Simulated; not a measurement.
# N4Sb4Hg2, CAM-B3LYP: a self-consistent calculation at fixed positions

Program: an electronic-structure code (development build), plane waves with its own PAW datasets. The cell is a known structure type with other elements put in, then strained and with its atoms displaced. It was generated, and needn't be a real material.

## Input

Lengths are in Å, energies in eV and positions fractional. Keys for the starting density, mixing and convergence are left out.

```yaml
crystal:
  lattice:
    - [-0.006827, 0.042109, 6.140828]
    - [6.229941, -3.060321, 3.041724]
    - [6.243547, 3.073641, -3.055589]
  atoms:
    - { symbol: "N", position: [0.273588, 0.086605, 0.644444] }
    - { symbol: "N", position: [0.703962, 0.926546, 0.342341] }
    - { symbol: "N", position: [0.219065, 0.648585, 0.074409] }
    - { symbol: "N", position: [0.804221, 0.339414, 0.93575] }
    - { symbol: Sb, position: [0.280522, 0.833413, 0.39699] }
    - { symbol: Sb, position: [0.698196, 0.190543, 0.602234] }
    - { symbol: Sb, position: [0.218271, 0.402875, 0.833015] }
    - { symbol: Sb, position: [0.808002, 0.594504, 0.209869] }
    - { symbol: Hg, position: [0.221798, 0.527451, 0.488391] }
    - { symbol: Hg, position: [0.758027, 0.49251, 0.513524] }
kpoints:
  mp_grid: { grid: [3, 2, 2], shift: [0, 0, 0] }
magnetization:
  spin_polarized: false
scf:
  occupations: { method: fermi_dirac }
hamiltonian:
  pseudopotentials: { kind: paw }
  xc: cam_b3lyp
basis:
  ecutwfc: 420
```

## Result

The hybrid ran on the mesh above. Its free energy and density were then corrected to a 4×3×3 mesh, by adding the change that a BLYP run showed between the two meshes.

- Free energy: -55221.0496 eV per cell, -5522.1050 eV per atom (its zero depends on the PAW datasets)
- Valence electrons: 120
- k-points at the start of the run: 8
- Spin: not polarised

Electrons near each atom are the smooth valence density's integral over a sphere (radii in Å: N 1.02, Sb 1.40, Hg 1.40). The spheres may overlap, only waves up to 11 Å⁻¹ are summed, and the values aren't ionic charges.

| Atom | Electrons |
|---|---|
| N 1 | 4.26 |
| N 2 | 4.28 |
| N 3 | 4.25 |
| N 4 | 4.26 |
| Sb 5 | 12.98 |
| Sb 6 | 13.00 |
| Sb 7 | 12.96 |
| Sb 8 | 13.29 |
| Hg 9 | 19.38 |
| Hg 10 | 19.30 |

Long-wave Fourier components of the smooth valence density, as its integral over the cell times exp(-iG·r), in electrons:

| h k l | d, Å | Re | Im |
|---|---|---|---|
| 0 1 1 | 6.237 | 42.8 | -3.44 |
| 0 0 1 | 5.539 | -41.5 | -1.60 |
| 0 1 0 | 5.530 | -40.7 | 0.65 |
| 1 0 -1 | 5.514 | -1.40 | -0.27 |
| 1 1 0 | 5.504 | -0.56 | 0.85 |
| 1 0 0 | 4.385 | 4.44 | -0.97 |
| 1 1 -1 | 4.324 | -0.26 | 0.38 |
| 1 -1 -1 | 3.587 | 26.7 | 3.99 |
| 1 1 1 | 3.587 | -20.1 | 3.83 |
| 1 0 -2 | 3.559 | -23.4 | -4.68 |
| 1 2 0 | 3.549 | 20.0 | -2.56 |
| 0 1 2 | 3.453 | -27.0 | -2.14 |
| 1 -1 -2 | 3.446 | -2.44 | 0.56 |
| 0 2 1 | 3.446 | -25.2 | 2.09 |

This state isn't known to be the ground state.
